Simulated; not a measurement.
# Al2F6Si4Os4, PBE: a self-consistent calculation at fixed positions

Program: an electronic-structure code (development build), plane waves with its own PAW datasets. The cell is a stack of two films. It was generated, and needn't be a real material.

## Input

Lengths are in Å, energies in eV and positions fractional. Keys for the starting density, mixing and convergence are left out.

```yaml
crystal:
  lattice:
    - [4.709935, 0.046186, 0.031992]
    - [-0.046728, -4.994027, -0.028708]
    - [0.057736, 0.051211, 8.700747]
  atoms:
    - { symbol: Al, position: [0.682981, 0.131926, 0.310603] }
    - { symbol: Al, position: [0.19242, 0.683715, 0.291772] }
    - { symbol: F, position: [0.896901, 0.437227, 0.335342] }
    - { symbol: F, position: [0.392229, 0.375649, 0.273762] }
    - { symbol: F, position: [0.764201, 0.16483, 0.090825] }
    - { symbol: F, position: [0.482404, 0.877019, 0.27398] }
    - { symbol: F, position: [0.969044, 0.939091, 0.332964] }
    - { symbol: F, position: [0.117801, 0.670628, 0.087822] }
    - { symbol: Si, position: [0.904964, 0.531125, 0.874575] }
    - { symbol: Si, position: [0.72556, 0.029985, 0.521259] }
    - { symbol: Si, position: [0.412375, 0.844237, 0.780388] }
    - { symbol: Si, position: [0.224904, 0.350174, 0.614] }
    - { symbol: Os, position: [0.208839, 0.827559, 0.513156] }
    - { symbol: Os, position: [0.425471, 0.326109, 0.881818] }
    - { symbol: Os, position: [0.705486, 0.547374, 0.622411] }
    - { symbol: Os, position: [0.93278, 0.056891, 0.767391] }
kpoints:
  mp_grid: { grid: [4, 4, 2], shift: [0.5, 0.0, 0.0] }
magnetization:
  spin_polarized: false
scf:
  occupations: { method: fermi_dirac }
  lower_state_search: "off"
hamiltonian:
  pseudopotentials: { kind: paw }
  xc: pbe
basis:
  ecutwfc: 420
```

## Result

- Free energy: -54000.7973 eV per cell, -3375.0498 eV per atom (its zero depends on the PAW datasets)
- Energy extrapolated to zero smearing: -54000.6724 eV per cell
- Valence electrons: 128
- k-points at the start of the run: 16
- Spin: not polarised

Electrons near each atom are the smooth valence density's integral over a sphere (radii in Å: Al 1.40, F 0.96, Si 1.40, Os 1.40). The spheres may overlap, only waves up to 11 Å⁻¹ are summed, and the values aren't ionic charges.

| Atom | Electrons |
|---|---|
| Al 1 | 5.57 |
| Al 2 | 5.70 |
| F 3 | 6.82 |
| F 4 | 6.81 |
| F 5 | 6.69 |
| F 6 | 6.95 |
| F 7 | 6.99 |
| F 8 | 6.74 |
| Si 9 | 3.57 |
| Si 10 | 4.30 |
| Si 11 | 3.69 |
| Si 12 | 3.80 |
| Os 13 | 15.46 |
| Os 14 | 14.78 |
| Os 15 | 15.05 |
| Os 16 | 15.05 |

Long-wave Fourier components of the smooth valence density, as its integral over the cell times exp(-iG·r), in electrons:

| h k l | d, Å | Re | Im |
|---|---|---|---|
| 0 0 1 | 8.700 | -14.7 | 7.97 |
| 0 1 0 | 4.993 | 0.37 | -0.51 |
| 1 0 0 | 4.709 | 5.02 | 1.91 |
| 0 1 -1 | 4.352 | -9.78 | -17.5 |
| 0 0 2 | 4.350 | -12.5 | 5.37 |
| 0 1 1 | 4.309 | 4.78 | -20.1 |
| 1 0 1 | 4.164 | -11.6 | -0.23 |
| 1 0 -1 | 4.118 | 0.36 | -0.18 |
| 1 -1 0 | 3.459 | 1.27 | -10.1 |
| 1 1 0 | 3.394 | 23.9 | 7.16 |
| 0 1 -2 | 3.299 | -16.9 | 5.06 |
| 0 1 2 | 3.261 | 7.67 | 15.5 |
| 1 -1 1 | 3.234 | 5.42 | 28.0 |
| 1 0 2 | 3.217 | 9.45 | -11.8 |

This state isn't known to be the ground state.
